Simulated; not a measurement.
# Nd2Ir2In8, a composed functional: a self-consistent calculation at fixed positions

Program: an electronic-structure code (development build), plane waves with its own PAW datasets. The cell is a known structure type with other elements put in, at an estimated volume. It was generated, and needn't be a real material.

## Input

Lengths are in Å, energies in eV and positions fractional. Keys for the starting density, mixing and convergence are left out.

```yaml
crystal:
  lattice:
    - [4.465767, 0.0, 0.0]
    - [2.232883, -8.349757, 0.0]
    - [0.0, 0.0, -7.151648]
  atoms:
    - { symbol: Nd, position: [0.3748, 0.2504, 0.75] }
    - { symbol: Nd, position: [0.6252, 0.7496, 0.25] }
    - { symbol: Ir, position: [0.71906, 0.56188, 0.75] }
    - { symbol: Ir, position: [0.28094, 0.43812, 0.25] }
    - { symbol: In, position: [0.18587, 0.62826, 0.9552] }
    - { symbol: In, position: [0.81413, 0.37174, 0.4552] }
    - { symbol: In, position: [0.81413, 0.37174, 0.0448] }
    - { symbol: In, position: [0.18587, 0.62826, 0.5448] }
    - { symbol: In, position: [0.56541, 0.86918, 0.75] }
    - { symbol: In, position: [0.43459, 0.13082, 0.25] }
    - { symbol: In, position: [0.0, 0.0, 0.0] }
    - { symbol: In, position: [0.0, 0.0, 0.5] }
kpoints:
  mp_grid: { grid: [4, 2, 3], shift: [0.5, 0.5, 0.0] }
magnetization:
  spin_polarized: false
scf:
  occupations: { method: fermi_dirac, width: 0.024 }
  lower_state_search: standard
hamiltonian:
  pseudopotentials: { kind: paw }
  xc: { exchange: r2scan, correlation: pbe }
basis:
  ecutwfc: 500
```

## Result

- Free energy: -83473.5751 eV per cell, -6956.1313 eV per atom (its zero depends on the PAW datasets)
- Energy extrapolated to zero smearing: -83473.5291 eV per cell
- Valence electrons: 166
- k-points at the start of the run: 8
- Spin: not polarised

Electrons near each atom are the smooth valence density's integral over a sphere (radii in Å: Nd 1.40, Ir 1.40, In 1.40). The spheres may overlap, only waves up to 11 Å⁻¹ are summed, and the values aren't ionic charges.

| Atom | Electrons |
|---|---|
| Nd 1 | 11.51 |
| Nd 2 | 11.51 |
| Ir 3 | 16.20 |
| Ir 4 | 16.20 |
| In 5 | 11.68 |
| In 6 | 11.68 |
| In 7 | 11.68 |
| In 8 | 11.68 |
| In 9 | 11.59 |
| In 10 | 11.59 |
| In 11 | 11.47 |
| In 12 | 11.47 |

Long-wave Fourier components of the smooth valence density, as the integral over the cell of the density times exp(-iG·r), in electrons:

| h k l | d, Å | Re | Im |
|---|---|---|---|
| 0 1 0 | 8.350 | -22.4 | 0.00 |
| 0 1 1 | 5.432 | -13.8 | 0.00 |
| 0 1 -1 | 5.432 | 13.8 | 0.00 |
| 1 0 0 | 4.314 | -1.28 | 0.00 |
| 1 1 0 | 4.314 | -1.27 | 0.00 |
| 0 2 0 | 4.175 | 16.4 | 0.00 |
| 1 0 1 | 3.694 | -10.0 | 0.00 |
| 1 0 -1 | 3.694 | 10.0 | 0.00 |
| 1 1 1 | 3.694 | 10.0 | 0.00 |
| 1 1 -1 | 3.694 | -10.0 | 0.00 |
| 0 2 1 | 3.606 | 8.71 | 0.00 |
| 0 2 -1 | 3.606 | -8.71 | 0.00 |
| 0 0 2 | 3.576 | -9.89 | 0.00 |
| 1 2 0 | 3.483 | 2.92 | 0.00 |

This state isn't known to be the ground state. Spin polarisation was switched off, and a magnetic state may lie much lower.
